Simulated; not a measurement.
# F6S2Cs2, PBE: a self-consistent calculation at fixed positions

Program: an electronic-structure code (development build), plane waves with its own PAW datasets. The cell is a known structure type with other elements put in, then strained and with its atoms displaced. It was generated, and needn't be a real material.

## Input

Lengths are in Å, energies in eV and positions fractional. Keys for the starting density, mixing and convergence are left out.

```yaml
crystal:
  lattice:
    - [-3.226832, 3.201507, 4.259575]
    - [3.278955, -3.246077, 4.332527]
    - [3.146544, 3.165789, -4.293202]
  atoms:
    - { symbol: F, position: [0.746626, 0.270931, 0.504227] }
    - { symbol: F, position: [0.248563, 0.718731, 0.510407] }
    - { symbol: S, position: [0.50868, 0.010413, 0.537975] }
    - { symbol: S, position: [0.037309, 0.527207, 0.54372] }
    - { symbol: Cs, position: [0.27198, 0.24666, 0.998019] }
    - { symbol: Cs, position: [0.745567, 0.742441, 0.978214] }
    - { symbol: F, position: [0.74536, 0.253279, 0.000279] }
    - { symbol: F, position: [0.203897, 0.281926, 0.487505] }
    - { symbol: F, position: [0.289978, 0.76159, 0.044922] }
    - { symbol: F, position: [0.785369, 0.735074, 0.517048] }
kpoints:
  mp_grid: { grid: [4, 4, 4], shift: [0.0, 0.5, 0.5] }
magnetization:
  spin_polarized: false
scf:
  occupations: { method: fermi_dirac }
  lower_state_search: "off"
hamiltonian:
  pseudopotentials: { kind: paw }
  xc: pbe
basis:
  ecutwfc: 420
```

## Result

- Free energy: -17993.6924 eV per cell, -1799.3692 eV per atom (its zero depends on the PAW datasets)
- Energy extrapolated to zero smearing: -17993.6287 eV per cell
- Valence electrons: 72
- k-points at the start of the run: 32
- Spin: not polarised

Electrons near each atom are the smooth valence density's integral over a sphere (radii in Å: F 0.96, S 1.32, Cs 1.40). The spheres may overlap, only waves up to 11 Å⁻¹ are summed, and the values aren't ionic charges.

| Atom | Electrons |
|---|---|
| F 1 | 6.58 |
| F 2 | 6.64 |
| S 3 | 4.85 |
| S 4 | 5.09 |
| Cs 5 | 6.71 |
| Cs 6 | 6.71 |
| F 7 | 6.60 |
| F 8 | 6.63 |
| F 9 | 6.59 |
| F 10 | 6.61 |

Long-wave Fourier components of the smooth valence density, as its integral over the cell times exp(-iG·r), in electrons:

| h k l | d, Å | Re | Im |
|---|---|---|---|
| 0 1 0 | 5.174 | -3.63 | 0.42 |
| 0 1 -1 | 5.140 | 4.43 | -0.38 |
| 1 0 -1 | 5.115 | -2.45 | 0.40 |
| 1 0 0 | 5.090 | 0.17 | -0.23 |
| 1 -1 0 | 4.579 | -10.5 | 1.23 |
| 0 0 1 | 4.466 | -9.72 | 1.72 |
| 1 1 -1 | 4.296 | 10.1 | -0.43 |
| 1 -1 -1 | 3.212 | 1.05 | -1.50 |
| 1 -1 1 | 3.183 | 2.10 | -0.66 |
| 0 2 -1 | 3.158 | -2.19 | -0.41 |
| 2 0 -1 | 3.108 | -1.06 | 3.81 |
| 1 1 0 | 3.098 | -0.56 | 0.39 |
| 1 1 -2 | 3.094 | -0.56 | 2.55 |
| 1 -2 0 | 2.758 | -0.72 | -0.94 |

This state isn't known to be the ground state.
